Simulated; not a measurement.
# Br8Pa2, PBE: a self-consistent calculation at fixed positions

Program: an electronic-structure code (development build), plane waves with its own PAW datasets. The cell is strained, with displaced atoms. It was generated, and needn't be a real material.

## Input

Lengths are in Å, energies in eV and positions fractional. Keys for the starting density, mixing and convergence are left out.

```yaml
crystal:
  lattice:
    - [-4.461494, 4.409096, 4.001107]
    - [4.472847, -4.392829, 3.995657]
    - [4.453218, 4.384553, -3.983067]
  atoms:
    - { symbol: Br, position: [0.365045, 0.797941, 0.565793] }
    - { symbol: Br, position: [0.815222, 0.750728, 0.456898] }
    - { symbol: Br, position: [0.737688, 0.805288, 0.932579] }
    - { symbol: Br, position: [0.796194, 0.359099, 0.041877] }
    - { symbol: Br, position: [0.637242, 0.213956, 0.439107] }
    - { symbol: Br, position: [0.208191, 0.630215, 0.950834] }
    - { symbol: Br, position: [0.245017, 0.206764, 0.053317] }
    - { symbol: Br, position: [0.191033, 0.246766, 0.565379] }
    - { symbol: Pa, position: [0.121138, 0.89581, 0.258806] }
    - { symbol: Pa, position: [0.861197, 0.12012, 0.740502] }
kpoints:
  mp_grid: { grid: [3, 3, 3], shift: [0.5, 0.0, 0.5] }
magnetization:
  spin_polarized: false
scf:
  occupations: { method: fermi_dirac }
  lower_state_search: "off"
hamiltonian:
  pseudopotentials: { kind: paw }
  xc: pbe
basis:
  ecutwfc: 420
```

## Result

- Free energy: -49575.0359 eV per cell, -4957.5036 eV per atom (its zero depends on the PAW datasets)
- Energy extrapolated to zero smearing: -49574.7369 eV per cell
- Valence electrons: 82
- k-points at the start of the run: 14
- Spin: not polarised

Electrons near each atom are the smooth valence density's integral over a sphere (radii in Å: Br 1.40, Pa 1.40). The spheres may overlap, only waves up to 11 Å⁻¹ are summed, and the values aren't ionic charges.

| Atom | Electrons |
|---|---|
| Br 1 | 6.10 |
| Br 2 | 6.14 |
| Br 3 | 6.14 |
| Br 4 | 6.13 |
| Br 5 | 6.12 |
| Br 6 | 6.09 |
| Br 7 | 6.14 |
| Br 8 | 6.18 |
| Pa 9 | 9.63 |
| Pa 10 | 9.67 |

Long-wave Fourier components of the smooth valence density, as its integral over the cell times exp(-iG·r), in electrons:

| h k l | d, Å | Re | Im |
|---|---|---|---|
| 1 -1 0 | 6.270 | 1.67 | 1.02 |
| 0 0 1 | 6.258 | -0.77 | 1.67 |
| 0 1 0 | 5.965 | 13.6 | -1.19 |
| 1 0 -1 | 5.948 | 13.0 | 0.35 |
| 1 0 0 | 5.928 | 12.7 | 0.62 |
| 0 1 -1 | 5.904 | -13.1 | -0.32 |
| 1 -1 -1 | 4.463 | 19.8 | 2.74 |
| 1 -1 1 | 4.397 | -20.3 | 0.52 |
| 1 1 -1 | 3.998 | -0.32 | 0.74 |
| 0 1 1 | 3.567 | -1.75 | -0.63 |
| 1 -2 0 | 3.566 | 2.77 | -0.99 |
| 2 -1 -1 | 3.564 | 0.70 | 0.91 |
| 1 0 -2 | 3.555 | 0.63 | 0.23 |
| 2 -1 0 | 3.543 | 2.44 | -1.87 |

This state isn't known to be the ground state.
